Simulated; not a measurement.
# F6CrCs2, revPBE: a self-consistent calculation at fixed positions

Program: an electronic-structure code (development build), plane waves with its own PAW datasets. The cell is strained, with displaced atoms. It was generated, and needn't be a real material.

## Input

Lengths are in Å, energies in eV and positions fractional. Keys for the starting density, mixing and convergence are left out.

```yaml
crystal:
  lattice:
    - [0.041437, 4.474773, 4.452231]
    - [4.552864, 0.015741, 4.477927]
    - [4.50118, 4.448785, 0.067426]
  atoms:
    - { symbol: F, position: [0.819079, 0.179466, 0.219198] }
    - { symbol: F, position: [0.184879, 0.812857, 0.202117] }
    - { symbol: F, position: [0.208539, 0.783743, 0.856954] }
    - { symbol: F, position: [0.815362, 0.24077, 0.778153] }
    - { symbol: F, position: [0.172682, 0.205743, 0.813545] }
    - { symbol: F, position: [0.830458, 0.81482, 0.15355] }
    - { symbol: Cr, position: [0.991538, 0.977969, 0.048793] }
    - { symbol: Cs, position: [0.230739, 0.268856, 0.254902] }
    - { symbol: Cs, position: [0.70488, 0.746387, 0.761587] }
kpoints:
  mp_grid: { grid: [4, 4, 4], shift: [0.5, 0.0, 0.0] }
magnetization:
  spin_polarized: false
scf:
  occupations: { method: fermi_dirac }
  lower_state_search: "off"
hamiltonian:
  pseudopotentials: { kind: paw }
  xc: revpbe
basis:
  ecutwfc: 420
```

## Result

- Free energy: -19597.9872 eV per cell, -2177.5541 eV per atom (its zero depends on the PAW datasets)
- Energy extrapolated to zero smearing: -19597.8223 eV per cell
- Valence electrons: 74
- k-points at the start of the run: 32
- Spin: not polarised

Electrons near each atom are the smooth valence density's integral over a sphere (radii in Å: F 0.96, Cr 1.40, Cs 1.40). The spheres may overlap, only waves up to 11 Å⁻¹ are summed, and the values aren't ionic charges.

| Atom | Electrons |
|---|---|
| F 1 | 6.82 |
| F 2 | 6.95 |
| F 3 | 6.81 |
| F 4 | 6.71 |
| F 5 | 6.75 |
| F 6 | 7.03 |
| Cr 7 | 18.66 |
| Cs 8 | 6.71 |
| Cs 9 | 6.72 |

Long-wave Fourier components of the smooth valence density, as its integral over the cell times exp(-iG·r), in electrons:

| h k l | d, Å | Re | Im |
|---|---|---|---|
| 1 1 1 | 5.202 | 28.0 | -2.72 |
| 0 1 0 | 5.177 | 22.1 | 1.07 |
| 1 0 0 | 5.138 | 26.5 | -0.06 |
| 0 0 1 | 5.098 | 26.0 | -3.61 |
| 0 1 1 | 4.506 | 16.4 | -0.54 |
| 1 0 1 | 4.454 | 14.9 | -7.83 |
| 1 1 0 | 4.431 | 17.3 | -0.66 |
| 1 2 1 | 3.192 | 9.76 | -1.39 |
| 1 -1 0 | 3.171 | 9.39 | 1.74 |
| 1 1 2 | 3.164 | 10.6 | 1.63 |
| 2 1 1 | 3.156 | 11.3 | -1.29 |
| 1 0 -1 | 3.127 | 12.2 | 3.64 |
| 0 1 -1 | 3.126 | 8.34 | 11.5 |
| 1 2 2 | 2.726 | 4.43 | -0.07 |

This state isn't known to be the ground state.
